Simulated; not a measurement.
# BO4GeLi, a composed functional: a self-consistent calculation at fixed positions

Program: an electronic-structure code (development build), plane waves with its own PAW datasets. The cell is disordered. It was generated, and needn't be a real material.

## Input

Lengths are in Å, energies in eV and positions fractional. Keys for the starting density, mixing and convergence are left out.

```yaml
crystal:
  lattice:
    - [4.02647, -0.178458, 0.384063]
    - [-0.66949, 3.881691, 0.538636]
    - [-0.123122, -1.3779, 4.307972]
  atoms:
    - { symbol: B, position: [0.411005, 0.784479, 0.185494] }
    - { symbol: O, position: [0.306496, 0.270924, 0.143478] }
    - { symbol: O, position: [0.454358, 0.993775, 0.810608] }
    - { symbol: O, position: [0.353367, 0.57416, 0.558537] }
    - { symbol: O, position: [0.218172, 0.095995, 0.51115] }
    - { symbol: Ge, position: [0.794211, 0.298301, 0.353326] }
    - { symbol: Li, position: [0.913169, 0.665889, 0.896017] }
kpoints:
  mp_grid: { grid: [5, 5, 4], shift: [0.0, 0.5, 0.0] }
magnetization:
  spin_polarized: false
scf:
  occupations: { method: fermi_dirac, width: 0.0489 }
  lower_state_search: "off"
hamiltonian:
  pseudopotentials: { kind: paw }
  xc: { exchange: { rpw86: 0.16, slater: 0.84 }, correlation: lyp }
basis:
  ecutwfc: 420
```

## Result

- Free energy: -6746.2371 eV per cell, -963.7482 eV per atom (its zero depends on the PAW datasets)
- Energy extrapolated to zero smearing: -6746.2281 eV per cell
- Valence electrons: 44
- k-points at the start of the run: 51
- Spin: not polarised

Electrons near each atom are the smooth valence density's integral over a sphere (radii in Å: B 1.15, O 0.95, Ge 1.40, Li 1.40). The spheres may overlap, only waves up to 11 Å⁻¹ are summed, and the values aren't ionic charges.

| Atom | Electrons |
|---|---|
| B 1 | 2.37 |
| O 2 | 5.50 |
| O 3 | 5.36 |
| O 4 | 5.43 |
| O 5 | 5.43 |
| Ge 6 | 12.76 |
| Li 7 | 2.74 |

Long-wave Fourier components of the smooth valence density, as the integral over the cell of the density times exp(-iG·r), in electrons:

| h k l | d, Å | Re | Im |
|---|---|---|---|
| 0 0 1 | 4.459 | -9.23 | -6.57 |
| 1 0 0 | 3.965 | -5.19 | -4.11 |
| 0 1 0 | 3.852 | -0.02 | -12.0 |
| 0 1 -1 | 3.162 | 14.0 | 0.52 |
| 1 -1 0 | 3.066 | -6.41 | -1.87 |
| 1 0 1 | 3.033 | 4.13 | -4.37 |
| 1 0 -1 | 2.898 | -7.36 | 3.05 |
| 1 -1 1 | 2.734 | 3.18 | -1.09 |
| 0 1 1 | 2.718 | -8.33 | 9.36 |
| 1 1 0 | 2.535 | 0.98 | -5.88 |
| 1 -1 -1 | 2.360 | 2.25 | -4.03 |
| 1 1 -1 | 2.274 | -7.13 | 11.1 |
| 0 0 2 | 2.229 | 0.45 | 5.07 |
| 1 1 1 | 2.139 | -11.8 | -0.49 |

This state isn't known to be the ground state.
